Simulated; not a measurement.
# Pt4Sb4Fe4Co, a composed functional: a self-consistent calculation at fixed positions

Program: an electronic-structure code (development build), plane waves with its own PAW datasets. The cell is a crystal's, with a point defect. It was generated, and needn't be a real material.

## Input

Lengths are in Å, energies in eV and positions fractional. Keys for the starting density, mixing and convergence are left out.

```yaml
crystal:
  lattice:
    - [6.572249, 0.062674, 0.005022]
    - [0.062674, 6.602585, -0.059093]
    - [0.005022, -0.059093, 6.601139]
  atoms:
    - { symbol: Pt, position: [0.988126, 0.005969, 0.964454] }
    - { symbol: Pt, position: [0.507994, 0.976352, 0.503044] }
    - { symbol: Pt, position: [0.51508, 0.474088, 0.982773] }
    - { symbol: Pt, position: [0.008626, 0.503156, 0.494966] }
    - { symbol: Sb, position: [0.377805, 0.361987, 0.375829] }
    - { symbol: Sb, position: [0.132934, 0.633239, 0.869563] }
    - { symbol: Sb, position: [0.908866, 0.134506, 0.608023] }
    - { symbol: Sb, position: [0.614844, 0.904513, 0.119776] }
    - { symbol: Fe, position: [0.617175, 0.627905, 0.610445] }
    - { symbol: Fe, position: [0.886038, 0.381348, 0.120085] }
    - { symbol: Fe, position: [0.125588, 0.883777, 0.385644] }
    - { symbol: Fe, position: [0.385182, 0.117628, 0.910269] }
    - { symbol: Co, position: [0.720169, 0.191404, 0.9588] }
kpoints:
  mp_grid: { grid: [3, 3, 3], shift: [0.0, 0.5, 0.5] }
magnetization:
  spin_polarized: false
scf:
  occupations: { method: fermi_dirac }
  lower_state_search: "off"
hamiltonian:
  pseudopotentials: { kind: paw }
  xc: { exchange: { rpbe: 0.37, rpw86: 0.63 }, correlation: pbe }
basis:
  ecutwfc: 420
```

## Result

- Free energy: -99514.6528 eV per cell, -7654.9733 eV per atom (its zero depends on the PAW datasets)
- Energy extrapolated to zero smearing: -99514.1427 eV per cell
- Valence electrons: 213
- k-points at the start of the run: 14
- Spin: not polarised

Electrons near each atom are the smooth valence density's integral over a sphere (radii in Å: Pt 1.40, Sb 1.40, Fe 1.40, Co 1.39). The spheres may overlap, only waves up to 11 Å⁻¹ are summed, and the values aren't ionic charges.

| Atom | Electrons |
|---|---|
| Pt 1 | 17.26 |
| Pt 2 | 16.89 |
| Pt 3 | 17.00 |
| Pt 4 | 16.95 |
| Sb 5 | 12.98 |
| Sb 6 | 13.00 |
| Sb 7 | 13.16 |
| Sb 8 | 13.23 |
| Fe 9 | 15.19 |
| Fe 10 | 15.74 |
| Fe 11 | 15.16 |
| Fe 12 | 15.50 |
| Co 13 | 18.12 |

Long-wave Fourier components of the smooth valence density, as its integral over the cell times exp(-iG·r), in electrons:

| h k l | d, Å | Re | Im |
|---|---|---|---|
| 0 1 0 | 6.601 | 8.82 | -17.4 |
| 0 0 1 | 6.600 | 14.6 | 6.29 |
| 1 0 0 | 6.571 | -2.90 | 14.5 |
| 0 1 -1 | 4.710 | 7.59 | -25.1 |
| 1 1 0 | 4.702 | 11.7 | 2.63 |
| 1 0 1 | 4.661 | -9.79 | 14.8 |
| 1 0 -1 | 4.653 | -2.78 | 17.8 |
| 0 1 1 | 4.626 | 6.65 | -22.8 |
| 1 -1 0 | 4.613 | -16.8 | -0.47 |
| 1 1 -1 | 3.851 | 27.9 | 4.74 |
| 1 1 1 | 3.809 | 26.0 | 21.1 |
| 1 -1 1 | 3.806 | -3.81 | 0.41 |
| 1 -1 -1 | 3.757 | 1.67 | -8.23 |
| 0 2 0 | 3.300 | 39.0 | -3.67 |

This state isn't known to be the ground state.
